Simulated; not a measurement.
# Sn2Mn2Pd4, r2SCAN: a self-consistent calculation at fixed positions

Program: an electronic-structure code (development build), plane waves with its own PAW datasets. The cell is strained, with displaced atoms. It was generated, and needn't be a real material.

## Input

Lengths are in Å, energies in eV and positions fractional. Keys for the starting density, mixing and convergence are left out.

```yaml
crystal:
  lattice:
    - [-3.084696, 6.634211, 2.980939]
    - [3.134222, -0.06536, 3.161184]
    - [3.064543, 3.30487, 0.004319]
  atoms:
    - { symbol: Sn, position: [0.251645, 0.692761, 0.534479] }
    - { symbol: Sn, position: [0.790659, 0.376339, 0.404427] }
    - { symbol: Mn, position: [0.006821, 0.995712, 0.003214] }
    - { symbol: Mn, position: [0.504486, 0.465929, 0.989802] }
    - { symbol: Pd, position: [0.159477, 0.41582, 0.317209] }
    - { symbol: Pd, position: [0.621852, 0.921921, 0.233622] }
    - { symbol: Pd, position: [0.361784, 0.096214, 0.802875] }
    - { symbol: Pd, position: [0.91946, 0.602359, 0.727745] }
kpoints:
  mp_grid: { grid: [3, 5, 5], shift: [0.5, 0.5, 0.5] }
magnetization:
  spin_polarized: false
scf:
  occupations: { method: gaussian, width: 0.0721 }
  lower_state_search: "off"
hamiltonian:
  pseudopotentials: { kind: paw }
  xc: r2scan
basis:
  ecutwfc: 500
```

## Result

- Free energy: -47823.2381 eV per cell, -5977.9048 eV per atom (its zero depends on the PAW datasets)
- Energy extrapolated to zero smearing: -47823.2197 eV per cell
- Valence electrons: 130
- k-points at the start of the run: 38
- Spin: not polarised

Electrons near each atom are the smooth valence density's integral over a sphere (radii in Å: Sn 1.40, Mn 1.40, Pd 1.40). The spheres may overlap, only waves up to 11 Å⁻¹ are summed, and the values aren't ionic charges.

| Atom | Electrons |
|---|---|
| Sn 1 | 12.89 |
| Sn 2 | 12.44 |
| Mn 3 | 14.51 |
| Mn 4 | 14.33 |
| Pd 5 | 17.88 |
| Pd 6 | 17.38 |
| Pd 7 | 17.46 |
| Pd 8 | 17.72 |

Long-wave Fourier components of the smooth valence density, as the integral over the cell of the density times exp(-iG·r), in electrons:

| h k l | d, Å | Re | Im |
|---|---|---|---|
| 1 0 0 | 7.214 | 3.78 | -7.71 |
| 1 0 1 | 3.959 | -0.84 | 7.25 |
| 0 1 0 | 3.835 | -9.56 | 0.10 |
| 0 1 1 | 3.758 | 14.3 | -4.84 |
| 1 -1 0 | 3.748 | -5.78 | -4.52 |
| 1 1 1 | 3.651 | 16.7 | 0.13 |
| 0 0 1 | 3.636 | 4.46 | -2.41 |
| 2 0 0 | 3.607 | 5.19 | 2.21 |
| 2 0 1 | 3.326 | -5.12 | 12.6 |
| 1 1 0 | 3.112 | -12.6 | 4.72 |
| 1 -1 -1 | 3.086 | -6.83 | -9.85 |
| 2 -1 0 | 2.978 | 2.89 | -5.73 |
| 2 1 1 | 2.915 | -6.93 | -13.7 |
| 1 0 -1 | 2.819 | -16.1 | -1.05 |

This state isn't known to be the ground state. Spin polarisation was switched off, and a magnetic state may lie much lower.
